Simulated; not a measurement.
# Ba4P3Ag4, r2SCAN: a self-consistent calculation at fixed positions

Program: an electronic-structure code (development build), plane waves with its own PAW datasets. The cell is a crystal's, with a point defect. It was generated, and needn't be a real material.

## Input

Lengths are in Å, energies in eV and positions fractional. Keys for the starting density, mixing and convergence are left out.

```yaml
crystal:
  lattice:
    - [6.624949, 3.820837, 0.011651]
    - [-2.202022, 3.809935, -0.0012]
    - [0.012617, 0.004563, 8.655915]
  atoms:
    - { symbol: Ba, position: [0.005935, 0.001033, 0.995704] }
    - { symbol: Ba, position: [0.503621, 0.49925, 0.004681] }
    - { symbol: Ba, position: [0.005456, 0.001888, 0.493516] }
    - { symbol: Ba, position: [0.502296, 0.486696, 0.493778] }
    - { symbol: P, position: [0.166657, 0.494757, 0.247157] }
    - { symbol: P, position: [0.323017, 0.995271, 0.745779] }
    - { symbol: P, position: [0.839188, 0.512147, 0.747865] }
    - { symbol: Ag, position: [0.156783, 0.494806, 0.745683] }
    - { symbol: Ag, position: [0.665248, 0.000685, 0.745156] }
    - { symbol: Ag, position: [0.325369, 0.007937, 0.253551] }
    - { symbol: Ag, position: [0.830188, 0.501439, 0.260089] }
kpoints:
  mp_grid: { grid: [3, 4, 2], shift: [0.5, 0.0, 0.0] }
magnetization:
  spin_polarized: false
scf:
  occupations: { method: cold, width: 0.2473 }
  lower_state_search: "off"
hamiltonian:
  pseudopotentials: { kind: paw }
  xc: r2scan
basis:
  ecutwfc: 500
```

## Result

- Free energy: -56558.2831 eV per cell, -5141.6621 eV per atom (its zero depends on the PAW datasets)
- Energy extrapolated to zero smearing: -56558.2936 eV per cell
- Valence electrons: 131
- k-points at the start of the run: 14
- Spin: not polarised

Electrons near each atom are the smooth valence density's integral over a sphere (radii in Å: Ba 1.40, P 1.39, Ag 1.40). The spheres may overlap, only waves up to 11 Å⁻¹ are summed, and the values aren't ionic charges.

| Atom | Electrons |
|---|---|
| Ba 1 | 7.40 |
| Ba 2 | 7.38 |
| Ba 3 | 7.41 |
| Ba 4 | 7.40 |
| P 5 | 4.60 |
| P 6 | 4.55 |
| P 7 | 4.60 |
| Ag 8 | 18.28 |
| Ag 9 | 18.19 |
| Ag 10 | 18.21 |
| Ag 11 | 18.13 |

Long-wave Fourier components of the smooth valence density, as its integral over the cell times exp(-iG·r), in electrons:

| h k l | d, Å | Re | Im |
|---|---|---|---|
| 0 0 1 | 8.656 | -2.69 | 3.74 |
| 1 0 0 | 7.648 | 3.83 | -4.01 |
| 1 0 1 | 5.740 | -4.11 | -1.47 |
| 1 0 -1 | 5.723 | 3.56 | 0.18 |
| 0 1 0 | 4.401 | -3.36 | -1.58 |
| 0 0 2 | 4.328 | -48.9 | 1.39 |
| 0 1 -1 | 3.924 | 0.93 | -2.74 |
| 0 1 1 | 3.922 | -0.02 | 3.62 |
| 2 0 0 | 3.824 | -13.8 | -0.78 |
| 1 -1 0 | 3.816 | -12.4 | -4.63 |
| 1 1 0 | 3.813 | -15.0 | -3.55 |
| 1 0 2 | 3.772 | -3.46 | 3.12 |
| 1 0 -2 | 3.762 | -1.31 | 0.82 |
| 2 0 1 | 3.502 | 42.7 | 1.27 |

This state isn't known to be the ground state.
